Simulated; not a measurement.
# Au2Pr2, PBE: a self-consistent calculation at fixed positions

Program: an electronic-structure code (development build), plane waves with its own PAW datasets. The cell matches entry 1510275 of the Crystallography Open Database, at 1.021 times its volume per atom.

## Input

Lengths are in Å, energies in eV and positions fractional. Keys for the starting density, mixing and convergence are left out.

```yaml
crystal:
  lattice:
    - [7.41153793, 0.0, 0.0]
    - [0.0, 3.70576896, 0.0]
    - [0.0, 0.0, 3.70576896]
  atoms:
    - { symbol: Au, position: [0.0, 0.0, 0.0] }
    - { symbol: Au, position: [0.5, 0.0, 0.0] }
    - { symbol: Pr, position: [0.25, 0.5, 0.5], spin: 2.0 }
    - { symbol: Pr, position: [0.75, 0.5, 0.5], spin: 2.0 }
kpoints:
  mp_grid: { grid: [3, 5, 5], shift: [0.0, 0.0, 0.0] }
magnetization:
  spin_polarized: true
scf:
  occupations: { method: fermi_dirac, width: 0.1186 }
hamiltonian:
  pseudopotentials: { kind: paw }
  xc: pbe
basis:
  ecutwfc: 420
```

## Result

- Free energy: -40170.9443 eV per cell, -10042.7361 eV per atom (its zero depends on the PAW datasets)
- Energy extrapolated to zero smearing: -40170.6672 eV per cell
- Valence electrons: 64
- k-points at the start of the run: 38 (the crystal's symmetry wasn't imposed)
- Spin: collinear
- Total spin moment of the cell: about 5.0 μB

Electrons near each atom are the smooth valence density's integral over a sphere (radii in Å: Au 1.40, Pr 1.40). The spheres may overlap, only waves up to 11 Å⁻¹ are summed, and the values aren't ionic charges. The spin moments are the program's own, from other spheres that don't overlap.

| Atom | Electrons | Spin moment, μB |
|---|---|---|
| Au 1 | 17.87 | 0.03 |
| Au 2 | 17.87 | 0.03 |
| Pr 3 | 10.44 | 2.28 |
| Pr 4 | 10.44 | 2.28 |

Long-wave Fourier components of the smooth valence density, as its integral over the cell times exp(-iG·r), in electrons:

| h k l | d, Å | Re | Im |
|---|---|---|---|
| 2 0 0 | 3.706 | 13.0 | 0.00 |
| 0 0 1 | 3.706 | 13.0 | 0.00 |
| 0 1 0 | 3.706 | 13.0 | 0.00 |
| 2 0 1 | 2.620 | 29.5 | 0.00 |
| 2 0 -1 | 2.620 | 29.5 | 0.00 |
| 2 1 0 | 2.620 | 29.5 | 0.00 |
| 2 -1 0 | 2.620 | 29.5 | 0.00 |
| 0 1 1 | 2.620 | 29.5 | 0.00 |
| 0 1 -1 | 2.620 | 29.5 | 0.00 |
| 2 1 1 | 2.139 | 9.39 | 0.00 |
| 2 1 -1 | 2.139 | 9.39 | 0.00 |
| 2 -1 1 | 2.139 | 9.39 | 0.00 |
| 2 -1 -1 | 2.139 | 9.39 | 0.00 |
| 4 0 0 | 1.853 | 16.0 | 0.00 |

This state isn't known to be the ground state. An open f shell has many self-consistent states, and a run often ends in a higher one.
